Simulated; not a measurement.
# Cu4Ga4Se8, r2SCAN: a self-consistent calculation at fixed positions

Program: an electronic-structure code (development build), plane waves with its own PAW datasets. The cell is a slab in vacuum. It was generated, and needn't be a real material.

## Input

Lengths are in Å, energies in eV and positions fractional. Keys for the starting density, mixing and convergence are left out.

```yaml
crystal:
  lattice:
    - [6.597909, 0.0, 0.0]
    - [0.009767, 7.740213, 0.0]
    - [0.0, 0.0, 18.392424]
  atoms:
    - { symbol: Cu, position: [0.036179, 0.932517, 0.026532] }
    - { symbol: Cu, position: [0.395265, 0.450003, 0.196782] }
    - { symbol: Cu, position: [0.536225, 0.692115, 0.023192] }
    - { symbol: Cu, position: [0.887048, 0.17859, 0.190723] }
    - { symbol: Ga, position: [0.035851, 0.433486, 0.02762] }
    - { symbol: Ga, position: [0.396161, 0.922526, 0.193235] }
    - { symbol: Ga, position: [0.534071, 0.173651, 0.01949] }
    - { symbol: Ga, position: [0.874611, 0.69864, 0.189203] }
    - { symbol: Se, position: [0.057812, 0.93385, 0.143574] }
    - { symbol: Se, position: [0.395441, 0.437395, 0.323526] }
    - { symbol: Se, position: [0.542466, 0.189468, 0.148851] }
    - { symbol: Se, position: [0.889082, 0.684326, 0.315016] }
    - { symbol: Se, position: [0.055182, 0.452248, 0.14759] }
    - { symbol: Se, position: [0.397044, 0.942167, 0.317547] }
    - { symbol: Se, position: [0.540164, 0.69121, 0.151293] }
    - { symbol: Se, position: [0.890521, 0.181397, 0.323103] }
kpoints:
  mp_grid: { grid: [3, 3, 1], shift: [0.5, 0.0, 0.0] }
magnetization:
  spin_polarized: false
scf:
  occupations: { method: fermi_dirac }
  lower_state_search: "off"
hamiltonian:
  pseudopotentials: { kind: paw }
  xc: r2scan
basis:
  ecutwfc: 500
```

## Result

- Free energy: -85504.1717 eV per cell, -5344.0107 eV per atom (its zero depends on the PAW datasets)
- Energy extrapolated to zero smearing: -85503.9889 eV per cell
- Valence electrons: 256
- k-points at the start of the run: 5
- Spin: not polarised

Electrons near each atom are the smooth valence density's integral over a sphere (radii in Å: Cu 1.40, Ga 1.40, Se 1.40). The spheres may overlap, only waves up to 11 Å⁻¹ are summed, and the values aren't ionic charges.

| Atom | Electrons |
|---|---|
| Cu 1 | 18.31 |
| Cu 2 | 18.78 |
| Cu 3 | 18.11 |
| Cu 4 | 18.58 |
| Ga 5 | 11.87 |
| Ga 6 | 12.51 |
| Ga 7 | 11.70 |
| Ga 8 | 12.40 |
| Se 9 | 15.38 |
| Se 10 | 14.65 |
| Se 11 | 15.25 |
| Se 12 | 14.78 |
| Se 13 | 15.34 |
| Se 14 | 14.79 |
| Se 15 | 15.46 |
| Se 16 | 14.60 |

Long-wave Fourier components of the smooth valence density, as its integral over the cell times exp(-iG·r), in electrons:

| h k l | d, Å | Re | Im |
|---|---|---|---|
| 0 0 1 | 18.392 | 95.6 | -177 |
| 0 0 2 | 9.196 | -44.0 | -70.3 |
| 0 1 0 | 7.740 | 1.95 | 5.11 |
| 0 1 1 | 7.134 | 2.46 | 10.9 |
| 0 1 -1 | 7.134 | 5.66 | 6.75 |
| 1 0 0 | 6.598 | -3.23 | 0.07 |
| 1 0 1 | 6.210 | 0.83 | 1.70 |
| 1 0 -1 | 6.210 | 0.30 | -3.35 |
| 0 0 3 | 6.131 | 2.55 | -3.77 |
| 0 1 2 | 5.922 | 9.97 | 10.5 |
| 0 1 -2 | 5.922 | 4.24 | 10.3 |
| 1 0 2 | 5.361 | 2.01 | -3.37 |
| 1 0 -2 | 5.361 | 4.68 | 1.13 |
| 1 1 0 | 5.024 | 15.4 | -1.00 |

This state isn't known to be the ground state.
